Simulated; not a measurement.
# N8Zn4Ge4, revPBE: a self-consistent calculation at fixed positions

Program: an electronic-structure code (development build), plane waves with its own PAW datasets. The cell is a known structure type with other elements put in, at an estimated volume, with no exact symmetry. It was generated, and needn't be a real material.

## Input

Lengths are in Å, energies in eV and positions fractional. Keys for the starting density, mixing and convergence are left out.

```yaml
crystal:
  lattice:
    - [5.3499733, 2.667e-05, 4.642e-05]
    - [3.161e-05, 6.31748364, 7.21e-05]
    - [4.445e-05, 5.827e-05, 5.09486524]
  atoms:
    - { symbol: "N", position: [0.072472, 0.114573, 0.393898] }
    - { symbol: "N", position: [0.909892, 0.879918, 0.862775] }
    - { symbol: "N", position: [0.406017, 0.60624, 0.867456] }
    - { symbol: "N", position: [0.555046, 0.374897, 0.355945] }
    - { symbol: Zn, position: [0.080032, 0.621443, 0.994744] }
    - { symbol: Zn, position: [0.910929, 0.369794, 0.506896] }
    - { symbol: Zn, position: [0.414967, 0.122005, 0.499652] }
    - { symbol: Zn, position: [0.596756, 0.884738, 0.003488] }
    - { symbol: Ge, position: [0.080265, 0.129724, 0.016257] }
    - { symbol: Ge, position: [0.899328, 0.882096, 0.475407] }
    - { symbol: Ge, position: [0.429226, 0.627972, 0.479789] }
    - { symbol: Ge, position: [0.580264, 0.386812, 0.995235] }
    - { symbol: "N", position: [0.095552, 0.628991, 0.374253] }
    - { symbol: "N", position: [0.887511, 0.373512, 0.887916] }
    - { symbol: "N", position: [0.393733, 0.140138, 0.904516] }
    - { symbol: "N", position: [0.601862, 0.871961, 0.36657] }
kpoints:
  mp_grid: { grid: [4, 3, 4], shift: [0.0, 0.0, 0.5] }
magnetization:
  spin_polarized: false
scf:
  occupations: { method: fermi_dirac }
  lower_state_search: "off"
hamiltonian:
  pseudopotentials: { kind: paw }
  xc: revpbe
basis:
  ecutwfc: 420
```

## Result

- Free energy: -33567.6557 eV per cell, -2097.9785 eV per atom (its zero depends on the PAW datasets)
- Energy extrapolated to zero smearing: -33567.6557 eV per cell
- Valence electrons: 144
- k-points at the start of the run: 24
- Spin: not polarised

Electrons near each atom are the smooth valence density's integral over a sphere (radii in Å: N 1.02, Zn 1.40, Ge 1.40). The spheres may overlap, only waves up to 11 Å⁻¹ are summed, and the values aren't ionic charges.

| Atom | Electrons |
|---|---|
| N 1 | 5.17 |
| N 2 | 5.02 |
| N 3 | 5.10 |
| N 4 | 5.14 |
| Zn 5 | 12.44 |
| Zn 6 | 12.16 |
| Zn 7 | 12.23 |
| Zn 8 | 12.45 |
| Ge 9 | 14.02 |
| Ge 10 | 14.51 |
| Ge 11 | 14.08 |
| Ge 12 | 14.72 |
| N 13 | 5.02 |
| N 14 | 5.17 |
| N 15 | 5.12 |
| N 16 | 5.30 |

Long-wave Fourier components of the smooth valence density, as the integral over the cell of the density times exp(-iG·r), in electrons:

| h k l | d, Å | Re | Im |
|---|---|---|---|
| 0 1 0 | 6.317 | -0.03 | -1.05 |
| 1 0 0 | 5.350 | -0.82 | 2.79 |
| 0 0 1 | 5.095 | 0.85 | -4.22 |
| 1 1 0 | 4.083 | 3.65 | 1.22 |
| 1 -1 0 | 4.083 | 7.49 | 2.28 |
| 0 1 1 | 3.966 | -0.42 | -7.09 |
| 0 1 -1 | 3.966 | -3.90 | -2.73 |
| 1 0 1 | 3.689 | 0.26 | -0.08 |
| 1 0 -1 | 3.689 | 0.97 | -1.17 |
| 1 1 1 | 3.186 | 0.22 | -0.80 |
| 1 -1 -1 | 3.186 | -2.07 | -0.86 |
| 1 -1 1 | 3.186 | 1.22 | -6.28 |
| 1 1 -1 | 3.186 | -1.31 | 0.28 |
| 0 2 0 | 3.159 | 3.07 | 0.03 |

This state isn't known to be the ground state.
